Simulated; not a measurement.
# As2Cd2, a composed functional: a self-consistent calculation at fixed positions

Program: an electronic-structure code (development build), plane waves with its own PAW datasets. The cell is a crystal's, with a point defect. It was generated, and needn't be a real material.

## Input

Lengths are in Å, energies in eV and positions fractional. Keys for the starting density, mixing and convergence are left out.

```yaml
crystal:
  lattice:
    - [4.286614, -0.092504, -0.062449]
    - [-2.223417, 3.791121, -0.038773]
    - [-0.102172, -0.132237, 7.14333]
  atoms:
    - { symbol: As, position: [0.343258, 0.666852, 0.249296] }
    - { symbol: As, position: [0.662438, 0.337655, 0.766939] }
    - { symbol: Cd, position: [0.32368, 0.662657, 0.632004] }
    - { symbol: Cd, position: [0.672533, 0.344374, 0.365011] }
kpoints:
  mp_grid: { grid: [5, 5, 3], shift: [0.5, 0.5, 0.0] }
magnetization:
  spin_polarized: false
scf:
  occupations: { method: gaussian, width: 0.013 }
  lower_state_search: "off"
hamiltonian:
  pseudopotentials: { kind: paw }
  xc: { exchange: r2scan, correlation: pbe }
basis:
  ecutwfc: 500
```

## Result

- Free energy: -26262.4696 eV per cell, -6565.6174 eV per atom (its zero depends on the PAW datasets)
- Energy extrapolated to zero smearing: -26262.4693 eV per cell
- Valence electrons: 70
- k-points at the start of the run: 38
- Spin: not polarised

Electrons near each atom are the smooth valence density's integral over a sphere (radii in Å: As 1.40, Cd 1.40). The spheres may overlap, only waves up to 11 Å⁻¹ are summed, and the values aren't ionic charges.

| Atom | Electrons |
|---|---|
| As 1 | 13.99 |
| As 2 | 13.90 |
| Cd 3 | 18.79 |
| Cd 4 | 18.80 |

Long-wave Fourier components of the smooth valence density, as its integral over the cell times exp(-iG·r), in electrons:

| h k l | d, Å | Re | Im |
|---|---|---|---|
| 0 0 1 | 7.137 | -23.0 | -0.31 |
| 1 -1 0 | 3.788 | -25.6 | -0.47 |
| 0 1 0 | 3.740 | -28.1 | 0.55 |
| 1 0 0 | 3.648 | -25.8 | 0.04 |
| 0 0 2 | 3.569 | -25.1 | 2.19 |
| 0 1 -1 | 3.366 | 9.41 | -1.61 |
| 1 -1 -1 | 3.357 | 8.52 | -0.24 |
| 1 -1 1 | 3.336 | 9.75 | -1.39 |
| 1 0 -1 | 3.308 | 7.18 | 0.54 |
| 0 1 1 | 3.262 | 10.1 | -1.04 |
| 1 0 1 | 3.192 | 8.90 | 1.83 |
| 0 1 -2 | 2.633 | -11.5 | 1.44 |
| 1 0 -2 | 2.609 | 33.9 | 0.81 |
| 1 -1 -2 | 2.607 | -13.2 | 0.32 |

This state isn't known to be the ground state.
